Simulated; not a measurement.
# Cd2P2S6, r2SCAN: a self-consistent calculation at fixed positions

Program: an electronic-structure code (development build), plane waves with its own PAW datasets. The cell is a slab in vacuum. It was generated, and needn't be a real material.

## Input

Lengths are in Å, energies in eV and positions fractional. Keys for the starting density, mixing and convergence are left out.

```yaml
crystal:
  lattice:
    - [6.388644, 0.0, 0.0]
    - [0.006339, -7.622746, 0.0]
    - [0.0, 0.0, 15.766518]
  atoms:
    - { symbol: Cd, position: [0.506129, 0.105424, 0.107196] }
    - { symbol: Cd, position: [0.012107, 0.240629, 0.201294] }
    - { symbol: P, position: [0.505674, 0.479706, 0.274895] }
    - { symbol: P, position: [0.99748, 0.86379, 0.034494] }
    - { symbol: S, position: [0.833844, 0.301815, 0.043594] }
    - { symbol: S, position: [0.357579, 0.441928, 0.155128] }
    - { symbol: S, position: [0.819259, 0.557454, 0.25713] }
    - { symbol: S, position: [0.673777, 0.049249, 0.265565] }
    - { symbol: S, position: [0.15557, 0.915063, 0.153687] }
    - { symbol: S, position: [0.690129, 0.797328, 0.047387] }
kpoints:
  mp_grid: { grid: [3, 3, 1], shift: [0.0, 0.5, 0.0] }
magnetization:
  spin_polarized: false
scf:
  occupations: { method: fermi_dirac }
  lower_state_search: "off"
hamiltonian:
  pseudopotentials: { kind: paw }
  xc: r2scan
basis:
  ecutwfc: 500
```

## Result

- Free energy: -23487.0511 eV per cell, -2348.7051 eV per atom (its zero depends on the PAW datasets)
- Energy extrapolated to zero smearing: -23486.8638 eV per cell
- Valence electrons: 86
- k-points at the start of the run: 5
- Spin: not polarised

Electrons near each atom are the smooth valence density's integral over a sphere (radii in Å: Cd 1.40, P 1.39, S 1.32). The spheres may overlap, only waves up to 11 Å⁻¹ are summed, and the values aren't ionic charges.

| Atom | Electrons |
|---|---|
| Cd 1 | 18.51 |
| Cd 2 | 18.50 |
| P 3 | 4.42 |
| P 4 | 4.48 |
| S 5 | 4.97 |
| S 6 | 5.26 |
| S 7 | 5.21 |
| S 8 | 4.97 |
| S 9 | 5.24 |
| S 10 | 5.29 |

Long-wave Fourier components of the smooth valence density, as its integral over the cell times exp(-iG·r), in electrons:

| h k l | d, Å | Re | Im |
|---|---|---|---|
| 0 0 1 | 15.767 | 42.1 | -61.2 |
| 0 0 2 | 7.883 | -16.7 | -43.4 |
| 0 1 0 | 7.623 | 13.8 | -26.1 |
| 0 1 1 | 6.863 | -9.10 | -17.2 |
| 0 1 -1 | 6.863 | 37.1 | -4.29 |
| 1 0 0 | 6.389 | 0.14 | 9.79 |
| 1 0 1 | 5.921 | 0.54 | 1.03 |
| 1 0 -1 | 5.921 | -7.83 | 6.20 |
| 0 1 2 | 5.480 | -10.6 | -1.13 |
| 0 1 -2 | 5.480 | 25.7 | 29.2 |
| 0 0 3 | 5.255 | -17.9 | -4.17 |
| 1 0 2 | 4.963 | -14.1 | 6.66 |
| 1 0 -2 | 4.963 | -6.93 | -1.64 |
| 1 1 0 | 4.898 | -7.78 | -3.24 |

This state isn't known to be the ground state.
